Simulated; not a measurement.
# Se4Si2, a composed functional: a self-consistent calculation at fixed positions

Program: an electronic-structure code (development build), plane waves with its own PAW datasets. The cell is a known structure type with other elements put in, then strained and with its atoms displaced. It was generated, and needn't be a real material.

## Input

Lengths are in Å, energies in eV and positions fractional. Keys for the starting density, mixing and convergence are left out.

```yaml
crystal:
  lattice:
    - [-0.051348, 5.907237, 0.08351]
    - [5.574838, -0.051348, -0.028448]
    - [2.784624, 2.860782, -4.639054]
  atoms:
    - { symbol: Se, position: [0.388925, 0.359583, 0.743671] }
    - { symbol: Se, position: [0.649159, 0.136611, 0.22494] }
    - { symbol: Se, position: [0.867492, 0.906423, 0.749888] }
    - { symbol: Se, position: [0.098337, 0.630375, 0.259683] }
    - { symbol: Si, position: [0.998328, 0.998868, 0.995551] }
    - { symbol: Si, position: [0.75624, 0.253058, 0.493422] }
kpoints:
  mp_grid: { grid: [4, 4, 4], shift: [0.0, 0.0, 0.5] }
magnetization:
  spin_polarized: false
scf:
  occupations: { method: fermi_dirac }
  lower_state_search: "off"
hamiltonian:
  pseudopotentials: { kind: paw }
  xc: { exchange: rpw86, correlation: vwn5 }
basis:
  ecutwfc: 420
```

## Result

- Free energy: -23491.6380 eV per cell, -3915.2730 eV per atom (its zero depends on the PAW datasets)
- Energy extrapolated to zero smearing: -23491.6380 eV per cell
- Valence electrons: 72
- k-points at the start of the run: 32
- Spin: not polarised

Electrons near each atom are the smooth valence density's integral over a sphere (radii in Å: Se 1.40, Si 1.40). The spheres may overlap, only waves up to 11 Å⁻¹ are summed, and the values aren't ionic charges.

| Atom | Electrons |
|---|---|
| Se 1 | 15.15 |
| Se 2 | 15.14 |
| Se 3 | 15.30 |
| Se 4 | 15.21 |
| Si 5 | 3.76 |
| Si 6 | 3.78 |

Long-wave Fourier components of the smooth valence density, as its integral over the cell times exp(-iG·r), in electrons:

| h k l | d, Å | Re | Im |
|---|---|---|---|
| 1 0 0 | 5.055 | 4.24 | 6.85 |
| 1 0 1 | 4.927 | 2.44 | -4.07 |
| 0 1 1 | 4.806 | 7.18 | 3.68 |
| 0 1 0 | 4.765 | 4.44 | -5.51 |
| 0 0 1 | 4.665 | 0.74 | 0.18 |
| 1 -1 0 | 4.090 | -0.28 | -0.75 |
| 1 1 1 | 4.018 | 0.05 | 1.46 |
| 1 -1 -1 | 3.117 | 2.79 | -43.6 |
| 1 1 0 | 3.063 | 4.81 | 43.8 |
| 1 -1 1 | 3.035 | -1.29 | 43.5 |
| 1 1 2 | 3.026 | 2.69 | -43.7 |
| 2 0 1 | 2.952 | -40.6 | -0.91 |
| 0 2 1 | 2.787 | -38.7 | 2.83 |
| 1 0 -1 | 2.784 | -1.76 | 4.56 |

This state isn't known to be the ground state.
